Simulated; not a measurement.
# Pb2Eu6H4, r2SCAN: a self-consistent calculation at fixed positions

Program: an electronic-structure code (development build), plane waves with its own PAW datasets. The cell is a known structure type with other elements put in, at an estimated volume. It was generated, and needn't be a real material.

## Input

Lengths are in Å, energies in eV and positions fractional. Keys for the starting density, mixing and convergence are left out.

```yaml
crystal:
  lattice:
    - [4.755647, 6.103532, 0.0]
    - [4.755647, -6.103532, 0.0]
    - [0.0, 0.0, -5.592794]
  atoms:
    - { symbol: Pb, position: [0.69275, 0.30725, 0.75] }
    - { symbol: Pb, position: [0.30725, 0.69275, 0.25] }
    - { symbol: Eu, position: [0.1099, 0.8901, 0.75] }
    - { symbol: Eu, position: [0.8901, 0.1099, 0.25] }
    - { symbol: Eu, position: [0.591, 0.8142, 0.75] }
    - { symbol: Eu, position: [0.409, 0.1858, 0.25] }
    - { symbol: Eu, position: [0.8142, 0.591, 0.25] }
    - { symbol: Eu, position: [0.1858, 0.409, 0.75] }
    - { symbol: H, position: [0.149, 0.149, 0.0] }
    - { symbol: H, position: [0.851, 0.851, 0.5] }
    - { symbol: H, position: [0.851, 0.851, 0.0] }
    - { symbol: H, position: [0.149, 0.149, 0.5] }
kpoints:
  mp_grid: { grid: [3, 3, 3], shift: [0.0, 0.0, 0.0] }
magnetization:
  spin_polarized: false
scf:
  occupations: { method: fermi_dirac }
hamiltonian:
  pseudopotentials: { kind: paw }
  xc: r2scan
basis:
  ecutwfc: 500
```

## Result

- Free energy: -76548.9891 eV per cell, -6379.0824 eV per atom (its zero depends on the PAW datasets)
- Energy extrapolated to zero smearing: -76548.5307 eV per cell
- Valence electrons: 134
- k-points at the start of the run: 14 (the crystal's symmetry wasn't imposed)
- Spin: not polarised

Electrons near each atom are the smooth valence density's integral over a sphere (radii in Å: Pb 1.40, Eu 1.40, H 0.66). The spheres may overlap, only waves up to 11 Å⁻¹ are summed, and the values aren't ionic charges.

| Atom | Electrons |
|---|---|
| Pb 1 | 12.06 |
| Pb 2 | 12.06 |
| Eu 3 | 14.68 |
| Eu 4 | 14.68 |
| Eu 5 | 14.67 |
| Eu 6 | 14.67 |
| Eu 7 | 14.67 |
| Eu 8 | 14.67 |
| H 9 | 0.67 |
| H 10 | 0.67 |
| H 11 | 0.67 |
| H 12 | 0.67 |

Long-wave Fourier components of the smooth valence density, as its integral over the cell times exp(-iG·r), in electrons:

| h k l | d, Å | Re | Im |
|---|---|---|---|
| 1 0 0 | 7.503 | 3.21 | 0.00 |
| 0 1 0 | 7.503 | 3.21 | 0.00 |
| 1 -1 0 | 6.104 | 0.88 | 0.00 |
| 1 1 0 | 4.756 | 3.46 | 0.01 |
| 0 1 1 | 4.484 | -6.09 | -0.01 |
| 0 1 -1 | 4.484 | 6.09 | 0.00 |
| 1 0 1 | 4.484 | 6.09 | 0.01 |
| 1 0 -1 | 4.484 | -6.09 | 0.00 |
| 1 -1 1 | 4.123 | -10.8 | -0.01 |
| 1 -1 -1 | 4.123 | 10.8 | -0.01 |
| 2 0 0 | 3.751 | -17.0 | 0.00 |
| 0 2 0 | 3.751 | -17.0 | 0.00 |
| 2 -1 0 | 3.741 | 14.3 | 0.00 |
| 1 -2 0 | 3.741 | 14.3 | 0.00 |

This state isn't known to be the ground state.
